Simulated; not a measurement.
# Re4Co4Si4, r2SCAN: a self-consistent calculation at fixed positions

Program: an electronic-structure code (development build), plane waves with its own PAW datasets. The cell is a known structure type with other elements put in, at an estimated volume. It was generated, and needn't be a real material.

## Input

Lengths are in Å, energies in eV and positions fractional. Keys for the starting density, mixing and convergence are left out.

```yaml
crystal:
  lattice:
    - [6.064251, 0.0, 0.0]
    - [0.0, 3.458384, 0.0]
    - [0.0, 0.0, 7.037022]
  atoms:
    - { symbol: Re, position: [0.021, 0.25, 0.18] }
    - { symbol: Re, position: [0.479, 0.75, 0.68] }
    - { symbol: Re, position: [0.521, 0.25, 0.32] }
    - { symbol: Re, position: [0.979, 0.75, 0.82] }
    - { symbol: Co, position: [0.142, 0.25, 0.561] }
    - { symbol: Co, position: [0.358, 0.75, 0.061] }
    - { symbol: Co, position: [0.642, 0.25, 0.939] }
    - { symbol: Co, position: [0.858, 0.75, 0.439] }
    - { symbol: Si, position: [0.765, 0.25, 0.623] }
    - { symbol: Si, position: [0.735, 0.75, 0.123] }
    - { symbol: Si, position: [0.265, 0.25, 0.877] }
    - { symbol: Si, position: [0.235, 0.75, 0.377] }
kpoints:
  mp_grid: { grid: [3, 5, 3], shift: [0.0, 0.5, 0.0] }
magnetization:
  spin_polarized: false
scf:
  occupations: { method: gaussian, width: 0.0151 }
  lower_state_search: "off"
hamiltonian:
  pseudopotentials: { kind: paw }
  xc: r2scan
basis:
  ecutwfc: 500
```

## Result

- Free energy: -66607.6243 eV per cell, -5550.6354 eV per atom (its zero depends on the PAW datasets)
- Energy extrapolated to zero smearing: -66607.6238 eV per cell
- Valence electrons: 144
- k-points at the start of the run: 12
- Spin: not polarised

Electrons near each atom are the smooth valence density's integral over a sphere (radii in Å: Re 1.40, Co 1.39, Si 1.40). The spheres may overlap, only waves up to 11 Å⁻¹ are summed, and the values aren't ionic charges.

| Atom | Electrons |
|---|---|
| Re 1 | 13.71 |
| Re 2 | 13.71 |
| Re 3 | 13.71 |
| Re 4 | 13.71 |
| Co 5 | 17.44 |
| Co 6 | 17.44 |
| Co 7 | 17.44 |
| Co 8 | 17.44 |
| Si 9 | 4.38 |
| Si 10 | 4.38 |
| Si 11 | 4.38 |
| Si 12 | 4.38 |

Long-wave Fourier components of the smooth valence density, as its integral over the cell times exp(-iG·r), in electrons:

| h k l | d, Å | Re | Im |
|---|---|---|---|
| 1 0 1 | 4.594 | -15.9 | 0.00 |
| 1 0 -1 | 4.594 | -15.9 | 0.00 |
| 0 0 2 | 3.518 | 15.1 | 0.00 |
| 0 1 1 | 3.104 | -8.24 | 0.00 |
| 0 1 -1 | 3.104 | 8.24 | 0.00 |
| 1 0 2 | 3.043 | -26.4 | 0.00 |
| 1 0 -2 | 3.043 | 26.4 | 0.00 |
| 2 0 0 | 3.032 | 16.9 | 0.00 |
| 2 0 1 | 2.785 | 10.3 | 0.00 |
| 2 0 -1 | 2.785 | -10.3 | 0.00 |
| 1 1 1 | 2.763 | 30.8 | 0.00 |
| 1 1 -1 | 2.763 | 30.8 | 0.00 |
| 1 -1 1 | 2.763 | -30.8 | 0.00 |
| 1 -1 -1 | 2.763 | -30.8 | 0.00 |

This state isn't known to be the ground state.
